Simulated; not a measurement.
# Cd4Au4Eu4, r2SCAN: a self-consistent calculation at fixed positions

Program: an electronic-structure code (development build), plane waves with its own PAW datasets. The cell is strained, with displaced atoms. It was generated, and needn't be a real material.

## Input

Lengths are in Å, energies in eV and positions fractional. Keys for the starting density, mixing and convergence are left out.

```yaml
crystal:
  lattice:
    - [7.624673, 0.0007, -0.020978]
    - [0.000418, 4.507864, -0.020068]
    - [-0.024406, -0.03913, 8.782676]
  atoms:
    - { symbol: Cd, position: [0.149813, 0.23718, 0.070007] }
    - { symbol: Cd, position: [0.343024, 0.745048, 0.559583] }
    - { symbol: Cd, position: [0.633407, 0.23201, 0.436282] }
    - { symbol: Cd, position: [0.859951, 0.750872, 0.944894] }
    - { symbol: Au, position: [0.262271, 0.251068, 0.373649] }
    - { symbol: Au, position: [0.243662, 0.767895, 0.870166] }
    - { symbol: Au, position: [0.748897, 0.254742, 0.130375] }
    - { symbol: Au, position: [0.745865, 0.740838, 0.624769] }
    - { symbol: Eu, position: [0.045118, 0.256324, 0.684985] }
    - { symbol: Eu, position: [0.475851, 0.747935, 0.178833] }
    - { symbol: Eu, position: [0.533491, 0.263084, 0.808985] }
    - { symbol: Eu, position: [0.955228, 0.742343, 0.322157] }
kpoints:
  mp_grid: { grid: [3, 4, 2], shift: [0.5, 0.5, 0.5] }
magnetization:
  spin_polarized: false
scf:
  occupations: { method: fermi_dirac }
  lower_state_search: standard
hamiltonian:
  pseudopotentials: { kind: paw }
  xc: r2scan
basis:
  ecutwfc: 500
```

## Result

- Free energy: -120825.7766 eV per cell, -10068.8147 eV per atom (its zero depends on the PAW datasets)
- Energy extrapolated to zero smearing: -120825.4591 eV per cell
- Valence electrons: 224
- k-points at the start of the run: 12
- Spin: not polarised

Electrons near each atom are the smooth valence density's integral over a sphere (radii in Å: Cd 1.40, Au 1.40, Eu 1.40). The spheres may overlap, only waves up to 11 Å⁻¹ are summed, and the values aren't ionic charges.

| Atom | Electrons |
|---|---|
| Cd 1 | 18.76 |
| Cd 2 | 18.80 |
| Cd 3 | 18.80 |
| Cd 4 | 18.76 |
| Au 5 | 17.91 |
| Au 6 | 17.90 |
| Au 7 | 17.91 |
| Au 8 | 17.88 |
| Eu 9 | 14.67 |
| Eu 10 | 14.67 |
| Eu 11 | 14.66 |
| Eu 12 | 14.66 |

Long-wave Fourier components of the smooth valence density, as its integral over the cell times exp(-iG·r), in electrons:

| h k l | d, Å | Re | Im |
|---|---|---|---|
| 0 0 1 | 8.782 | -1.49 | -1.50 |
| 1 0 0 | 7.625 | -1.83 | -1.48 |
| 1 0 -1 | 5.773 | 16.4 | -0.25 |
| 1 0 1 | 5.742 | 22.4 | 2.90 |
| 0 1 0 | 4.508 | 0.72 | 0.08 |
| 0 0 2 | 4.391 | 10.9 | -2.15 |
| 0 1 -1 | 4.025 | 23.7 | 1.75 |
| 0 1 1 | 3.996 | -20.6 | -0.47 |
| 1 1 0 | 3.881 | -2.35 | 1.60 |
| 1 -1 0 | 3.880 | 2.48 | -5.95 |
| 1 0 -2 | 3.814 | -12.9 | -0.03 |
| 2 0 0 | 3.812 | -30.3 | -1.88 |
| 1 0 2 | 3.796 | 14.8 | -0.96 |
| 1 1 -1 | 3.563 | -1.23 | -8.05 |

This state isn't known to be the ground state.
